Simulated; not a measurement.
# Pd4Pb8, PBE with spin-orbit coupling: a self-consistent calculation at fixed positions

Program: an electronic-structure code (development build), plane waves with its own PAW datasets. The cell is a known structure type with other elements put in, then strained and with its atoms displaced. It was generated, and needn't be a real material.

## Input

Lengths are in Å, energies in eV and positions fractional. Keys for the starting density, mixing and convergence are left out.

```yaml
crystal:
  lattice:
    - [6.649548, 0.007733, -0.032034]
    - [0.007733, 6.719581, 0.039883]
    - [-0.032034, 0.039883, 6.664745]
  atoms:
    - { symbol: Pd, position: [0.016402, 0.011336, 0.99248] }
    - { symbol: Pd, position: [0.498851, 0.978887, 0.505425] }
    - { symbol: Pd, position: [0.508452, 0.50101, 0.995329] }
    - { symbol: Pd, position: [0.002448, 0.503794, 0.47279] }
    - { symbol: Pb, position: [0.364579, 0.377885, 0.357683] }
    - { symbol: Pb, position: [0.133411, 0.645387, 0.842832] }
    - { symbol: Pb, position: [0.895753, 0.135496, 0.640721] }
    - { symbol: Pb, position: [0.614999, 0.862609, 0.135116] }
    - { symbol: Pb, position: [0.636359, 0.659321, 0.624534] }
    - { symbol: Pb, position: [0.857044, 0.360956, 0.117146] }
    - { symbol: Pb, position: [0.125526, 0.880744, 0.389085] }
    - { symbol: Pb, position: [0.368764, 0.128267, 0.88329] }
kpoints:
  mp_grid: { grid: [3, 3, 3], shift: [0.5, 0.5, 0.5] }
magnetization:
  noncollinear: true
  spin_orbit: true
scf:
  occupations: { method: fermi_dirac }
hamiltonian:
  pseudopotentials: { kind: paw_fr }
  xc: pbe
basis:
  ecutwfc: 420
```

## Result

- Free energy: -123460.4684 eV per cell, -10288.3724 eV per atom (its zero depends on the PAW datasets)
- Energy extrapolated to zero smearing: -123460.3879 eV per cell
- Valence electrons: 184
- k-points at the start of the run: 14
- Spin: spinor wavefunctions, with every site's spin moment under 0.01 μB

Electrons near each atom are the smooth valence density's integral over a sphere (radii in Å: Pd 1.40, Pb 1.40). The spheres may overlap, only waves up to 11 Å⁻¹ are summed, and the values aren't ionic charges.

| Atom | Electrons |
|---|---|
| Pd 1 | 17.44 |
| Pd 2 | 17.44 |
| Pd 3 | 17.41 |
| Pd 4 | 17.39 |
| Pb 5 | 12.08 |
| Pb 6 | 12.07 |
| Pb 7 | 12.14 |
| Pb 8 | 12.11 |
| Pb 9 | 12.17 |
| Pb 10 | 12.12 |
| Pb 11 | 12.15 |
| Pb 12 | 12.15 |

Long-wave Fourier components of the smooth valence density, as the integral over the cell of the density times exp(-iG·r), in electrons:

| h k l | d, Å | Re | Im |
|---|---|---|---|
| 0 1 0 | 6.719 | 2.50 | 3.19 |
| 0 0 1 | 6.664 | -0.27 | 0.70 |
| 1 0 0 | 6.649 | 0.50 | -2.76 |
| 0 1 1 | 4.760 | -2.72 | -2.70 |
| 1 1 0 | 4.732 | 0.33 | -8.69 |
| 1 0 -1 | 4.730 | -4.35 | -0.85 |
| 1 -1 0 | 4.721 | 1.78 | 1.91 |
| 0 1 -1 | 4.704 | 2.15 | -11.8 |
| 1 0 1 | 4.684 | -2.47 | 3.26 |
| 1 -1 -1 | 3.880 | 30.0 | -5.43 |
| 1 1 1 | 3.861 | 33.2 | 0.76 |
| 1 1 -1 | 3.855 | 32.4 | -5.91 |
| 1 -1 1 | 3.825 | 30.1 | -2.96 |
| 0 2 0 | 3.360 | 41.2 | 1.65 |

This state isn't known to be the ground state.
